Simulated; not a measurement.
# Cd2Mg6, PBE: a self-consistent calculation at fixed positions

Program: an electronic-structure code (development build), plane waves with its own PAW datasets. The cell is a slab in vacuum. It was generated, and needn't be a real material.

## Input

Lengths are in Å, energies in eV and positions fractional. Keys for the starting density, mixing and convergence are left out.

```yaml
crystal:
  lattice:
    - [6.262229, 0.0, 0.0]
    - [-0.007831, -5.02048, 0.0]
    - [0.0, 0.0, 17.291259]
  atoms:
    - { symbol: Cd, position: [0.985711, 0.245387, 0.206921] }
    - { symbol: Cd, position: [0.475813, 0.711157, 0.107754] }
    - { symbol: Mg, position: [0.513354, 0.252898, 0.209756] }
    - { symbol: Mg, position: [0.756222, 0.777923, 0.256447] }
    - { symbol: Mg, position: [0.272441, 0.24595, 0.052701] }
    - { symbol: Mg, position: [0.995444, 0.77151, 0.102106] }
    - { symbol: Mg, position: [0.755803, 0.246654, 0.051554] }
    - { symbol: Mg, position: [0.262726, 0.7564, 0.251733] }
kpoints:
  mp_grid: { grid: [3, 4, 1], shift: [0.5, 0.5, 0.0] }
magnetization:
  spin_polarized: false
scf:
  occupations: { method: fermi_dirac }
  lower_state_search: "off"
hamiltonian:
  pseudopotentials: { kind: paw }
  xc: pbe
basis:
  ecutwfc: 420
```

## Result

- Free energy: -28049.9373 eV per cell, -3506.2422 eV per atom (its zero depends on the PAW datasets)
- Energy extrapolated to zero smearing: -28049.8963 eV per cell
- Valence electrons: 100
- k-points at the start of the run: 6
- Spin: not polarised

Electrons near each atom are the smooth valence density's integral over a sphere (radii in Å: Cd 1.40, Mg 1.40). The spheres may overlap, only waves up to 11 Å⁻¹ are summed, and the values aren't ionic charges.

| Atom | Electrons |
|---|---|
| Cd 1 | 18.77 |
| Cd 2 | 18.79 |
| Mg 3 | 8.90 |
| Mg 4 | 8.85 |
| Mg 5 | 8.83 |
| Mg 6 | 8.88 |
| Mg 7 | 8.82 |
| Mg 8 | 8.85 |

Long-wave Fourier components of the smooth valence density, as its integral over the cell times exp(-iG·r), in electrons:

| h k l | d, Å | Re | Im |
|---|---|---|---|
| 0 0 1 | 17.291 | 49.1 | -72.8 |
| 0 0 2 | 8.646 | -21.6 | -52.4 |
| 1 0 0 | 6.262 | -1.14 | -0.01 |
| 1 0 1 | 5.888 | -4.27 | -3.60 |
| 1 0 -1 | 5.888 | -5.68 | 0.70 |
| 0 0 3 | 5.764 | -18.9 | -2.70 |
| 1 0 2 | 5.072 | -10.5 | 1.96 |
| 1 0 -2 | 5.072 | -7.06 | -6.56 |
| 0 1 0 | 5.021 | -0.41 | -0.71 |
| 0 1 1 | 4.821 | 0.14 | -3.75 |
| 0 1 -1 | 4.821 | -3.87 | -2.96 |
| 0 1 2 | 4.342 | -2.15 | 0.30 |
| 0 1 -2 | 4.342 | -2.40 | -4.69 |
| 0 0 4 | 4.323 | 10.6 | -7.29 |

This state isn't known to be the ground state.
